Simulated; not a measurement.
# Hg4Br4Ag4S4, PBE: a self-consistent calculation at fixed positions

Program: an electronic-structure code (development build), plane waves with its own PAW datasets. The cell is a slab in vacuum. It was generated, and needn't be a real material.

## Input

Lengths are in Å, energies in eV and positions fractional. Keys for the starting density, mixing and convergence are left out.

```yaml
crystal:
  lattice:
    - [9.601046, 0.0, 0.0]
    - [-0.046045, -10.966515, 0.0]
    - [0.0, 0.0, 19.89973206]
  atoms:
    - { symbol: Hg, position: [0.778021, 0.812385, 0.44626471] }
    - { symbol: Hg, position: [0.246211, 0.396844, 0.55894358] }
    - { symbol: Br, position: [0.96454, 0.850491, 0.56760004] }
    - { symbol: Br, position: [0.011445, 0.281824, 0.46295179] }
    - { symbol: Br, position: [0.469583, 0.898043, 0.56490886] }
    - { symbol: Br, position: [0.521508, 0.289398, 0.44614569] }
    - { symbol: Ag, position: [0.231235, 0.048169, 0.53219292] }
    - { symbol: Ag, position: [0.209109, 0.775334, 0.59725561] }
    - { symbol: Ag, position: [0.76679, 0.449982, 0.41753129] }
    - { symbol: Ag, position: [0.803353, 0.167928, 0.49156052] }
    - { symbol: S, position: [0.757282, 0.003627, 0.42069367] }
    - { symbol: S, position: [0.747819, 0.603934, 0.51707975] }
    - { symbol: S, position: [0.26123, 0.607295, 0.52149541] }
    - { symbol: S, position: [0.236451, 0.014089, 0.40274439] }
    - { symbol: Hg, position: [0.510271, 0.00106, 0.40354187] }
    - { symbol: Hg, position: [0.468832, 0.600611, 0.50370239] }
kpoints:
  mp_grid: { grid: [2, 2, 1], shift: [0.0, 0.0, 0.0] }
magnetization:
  spin_polarized: false
scf:
  occupations: { method: fermi_dirac }
hamiltonian:
  pseudopotentials: { kind: paw }
  xc: pbe
basis:
  ecutwfc: 420
efield:
  axis: 3
  dipole_correction: true
```

## Result

- Free energy: -100353.7893 eV per cell, -6272.1118 eV per atom (its zero depends on the PAW datasets)
- Energy extrapolated to zero smearing: -100353.6455 eV per cell
- Valence electrons: 208
- k-points at the start of the run: 4
- Spin: not polarised

Electrons near each atom are the smooth valence density's integral over a sphere (radii in Å: Hg 1.40, Br 1.40, Ag 1.40, S 1.32). The spheres may overlap, only waves up to 11 Å⁻¹ are summed, and the values aren't ionic charges.

| Atom | Electrons |
|---|---|
| Hg 1 | 18.65 |
| Hg 2 | 18.47 |
| Br 3 | 6.03 |
| Br 4 | 6.05 |
| Br 5 | 5.98 |
| Br 6 | 5.97 |
| Ag 7 | 17.78 |
| Ag 8 | 17.95 |
| Ag 9 | 17.80 |
| Ag 10 | 18.05 |
| S 11 | 5.59 |
| S 12 | 5.06 |
| S 13 | 5.78 |
| S 14 | 4.99 |
| Hg 15 | 18.50 |
| Hg 16 | 18.82 |

Long-wave Fourier components of the smooth valence density, as the integral over the cell of the density times exp(-iG·r), in electrons:

| h k l | d, Å | Re | Im |
|---|---|---|---|
| 0 0 1 | 19.900 | -189 | -9.03 |
| 0 1 0 | 10.966 | 16.6 | 11.1 |
| 0 0 2 | 9.950 | 140 | 13.9 |
| 0 1 1 | 9.605 | -24.4 | -16.5 |
| 0 1 -1 | 9.605 | -0.86 | 0.09 |
| 1 0 0 | 9.601 | -18.8 | -2.54 |
| 1 0 1 | 8.647 | 52.8 | 12.3 |
| 1 0 -1 | 8.647 | -19.7 | -10.2 |
| 0 1 2 | 7.369 | 21.1 | 13.7 |
| 0 1 -2 | 7.369 | -15.4 | -12.1 |
| 1 -1 0 | 7.239 | -4.63 | 5.92 |
| 1 1 0 | 7.209 | 6.39 | -11.3 |
| 1 0 2 | 6.909 | -74.0 | -15.1 |
| 1 0 -2 | 6.909 | 52.4 | 19.9 |

This state isn't known to be the ground state.
